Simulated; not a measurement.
# Cu2Sb2, r2SCAN +U: a self-consistent calculation at fixed positions

Program: an electronic-structure code (development build), plane waves with its own PAW datasets. The cell is a known structure type with other elements put in, at an estimated volume. It was generated, and needn't be a real material.

## Input

Lengths are in Å, energies in eV and positions fractional. Keys for the starting density, mixing and convergence are left out.

```yaml
crystal:
  lattice:
    - [5.33597821, 2.66798911, 2.66798911]
    - [2.66798911, 5.33597821, 2.66798911]
    - [2.66798911, 2.66798911, 5.33597821]
  atoms:
    - { symbol: Cu, position: [0.0, 0.0, 0.0], spin: 2.0 }
    - { symbol: Cu, position: [0.5, 0.5, 0.5], spin: 2.0 }
    - { symbol: Sb, position: [0.25, 0.25, 0.25] }
    - { symbol: Sb, position: [0.75, 0.75, 0.75] }
kpoints:
  mp_grid: { grid: [6, 6, 6], shift: [0.0, 0.0, 0.0] }
magnetization:
  spin_polarized: true
scf:
  occupations: { method: fermi_dirac }
hamiltonian:
  pseudopotentials: { kind: paw }
  xc: r2scan
  hubbard:
    projectors: all-electron-ortho-atomic
    sites: [{ species: Cu, l: d, u_eff: 3.86 }]
basis:
  ecutwfc: 500
```

## Result

- Free energy: -26259.0600 eV per cell, -6564.7650 eV per atom (its zero depends on the PAW datasets)
- Energy extrapolated to zero smearing: -26259.0327 eV per cell
- Valence electrons: 68
- k-points at the start of the run: 32
- Spin: collinear, with every site's spin moment under 0.01 μB

Electrons near each atom are the smooth valence density's integral over a sphere (radii in Å: Cu 1.40, Sb 1.40). The spheres may overlap, only waves up to 11 Å⁻¹ are summed, and the values aren't ionic charges.

| Atom | Electrons |
|---|---|
| Cu 1 | 18.74 |
| Cu 2 | 18.74 |
| Sb 3 | 13.16 |
| Sb 4 | 13.16 |

Long-wave Fourier components of the smooth valence density, as its integral over the cell times exp(-iG·r), in electrons:

| h k l | d, Å | Re | Im |
|---|---|---|---|
| 2 2 2 | 3.081 | 11.5 | 0.00 |
| 0 1 1 | 3.081 | 11.5 | 0.00 |
| 1 0 1 | 3.081 | 11.5 | 0.00 |
| 1 1 0 | 3.081 | 11.5 | 0.00 |
| 1 2 1 | 2.668 | 43.5 | 0.00 |
| 2 1 1 | 2.668 | 43.5 | 0.00 |
| 1 1 2 | 2.668 | 43.5 | 0.00 |
| 2 3 3 | 1.887 | 32.6 | 0.00 |
| 3 2 3 | 1.887 | 32.6 | 0.00 |
| 3 3 2 | 1.887 | 32.6 | 0.00 |
| 1 -1 0 | 1.887 | 32.6 | 0.00 |
| 1 0 -1 | 1.887 | 32.6 | 0.00 |
| 0 1 -1 | 1.887 | 32.6 | 0.00 |
| 4 3 3 | 1.609 | 9.92 | 0.00 |

This state isn't known to be the ground state.
